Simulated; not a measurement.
# Li4Be2Si2O8, r2SCAN: a self-consistent calculation at fixed positions

Program: an electronic-structure code (development build), plane waves with its own PAW datasets. The cell is a known structure type with other elements put in, at an estimated volume, with no exact symmetry. It was generated, and needn't be a real material.

## Input

Lengths are in Å, energies in eV and positions fractional. Keys for the starting density, mixing and convergence are left out.

```yaml
crystal:
  lattice:
    - [4.62775186, -0.12712604, -0.00389728]
    - [-0.13445972, 4.77289482, 0.12416928]
    - [-0.04002092, 0.15472579, 5.93502637]
  atoms:
    - { symbol: Li, position: [0.987437, 0.140102, 0.577903] }
    - { symbol: Li, position: [0.496884, 0.847175, 0.067312] }
    - { symbol: Li, position: [0.546465, 0.314747, 0.761911] }
    - { symbol: Li, position: [0.978923, 0.723131, 0.246855] }
    - { symbol: Be, position: [0.518503, 0.317451, 0.218361] }
    - { symbol: Be, position: [0.043327, 0.675232, 0.758925] }
    - { symbol: Si, position: [0.954523, 0.173178, 0.995047] }
    - { symbol: Si, position: [0.507001, 0.838956, 0.504105] }
    - { symbol: O, position: [0.366986, 0.1424, 0.046986] }
    - { symbol: O, position: [0.847799, 0.847104, 0.576486] }
    - { symbol: O, position: [0.425061, 0.153708, 0.456064] }
    - { symbol: O, position: [0.900493, 0.819109, 0.923298] }
    - { symbol: O, position: [0.419405, 0.648102, 0.265427] }
    - { symbol: O, position: [0.907403, 0.351083, 0.762281] }
    - { symbol: O, position: [0.883689, 0.334883, 0.203218] }
    - { symbol: O, position: [0.343005, 0.66007, 0.730406] }
kpoints:
  mp_grid: { grid: [4, 4, 3], shift: [0.0, 0.0, 0.0] }
magnetization:
  spin_polarized: false
scf:
  occupations: { method: cold, width: 0.2494 }
  lower_state_search: "off"
hamiltonian:
  pseudopotentials: { kind: paw }
  xc: r2scan
basis:
  ecutwfc: 500
```

## Result

- Free energy: -6850.1266 eV per cell, -428.1329 eV per atom (its zero depends on the PAW datasets)
- Energy extrapolated to zero smearing: -6850.1266 eV per cell
- Valence electrons: 72
- k-points at the start of the run: 26
- Spin: not polarised

Electrons near each atom are the smooth valence density's integral over a sphere (radii in Å: Li 1.40, Be 1.31, Si 1.40, O 0.95). The spheres may overlap, only waves up to 11 Å⁻¹ are summed, and the values aren't ionic charges.

| Atom | Electrons |
|---|---|
| Li 1 | 6.09 |
| Li 2 | 6.37 |
| Li 3 | 4.43 |
| Li 4 | 3.47 |
| Be 5 | 4.77 |
| Be 6 | 6.62 |
| Si 7 | 6.53 |
| Si 8 | 6.75 |
| O 9 | 5.92 |
| O 10 | 6.03 |
| O 11 | 5.97 |
| O 12 | 5.95 |
| O 13 | 5.91 |
| O 14 | 6.06 |
| O 15 | 5.96 |
| O 16 | 5.97 |

Long-wave Fourier components of the smooth valence density, as the integral over the cell of the density times exp(-iG·r), in electrons:

| h k l | d, Å | Re | Im |
|---|---|---|---|
| 0 0 1 | 5.929 | 1.43 | 2.65 |
| 0 1 0 | 4.763 | 2.44 | 0.79 |
| 1 0 0 | 4.622 | -0.25 | 2.11 |
| 0 1 1 | 3.811 | -3.86 | -1.67 |
| 1 0 -1 | 3.655 | 6.15 | -7.37 |
| 1 0 1 | 3.636 | 0.12 | 6.72 |
| 0 1 -1 | 3.623 | 1.44 | -1.55 |
| 1 -1 0 | 3.413 | -1.86 | 0.88 |
| 1 1 0 | 3.229 | -0.43 | -0.05 |
| 1 -1 -1 | 3.012 | -0.37 | -4.74 |
| 0 0 2 | 2.965 | -4.89 | -5.13 |
| 1 -1 1 | 2.906 | -3.75 | -0.51 |
| 1 1 1 | 2.874 | -6.12 | 0.05 |
| 1 1 -1 | 2.799 | 2.84 | -6.16 |

This state isn't known to be the ground state.
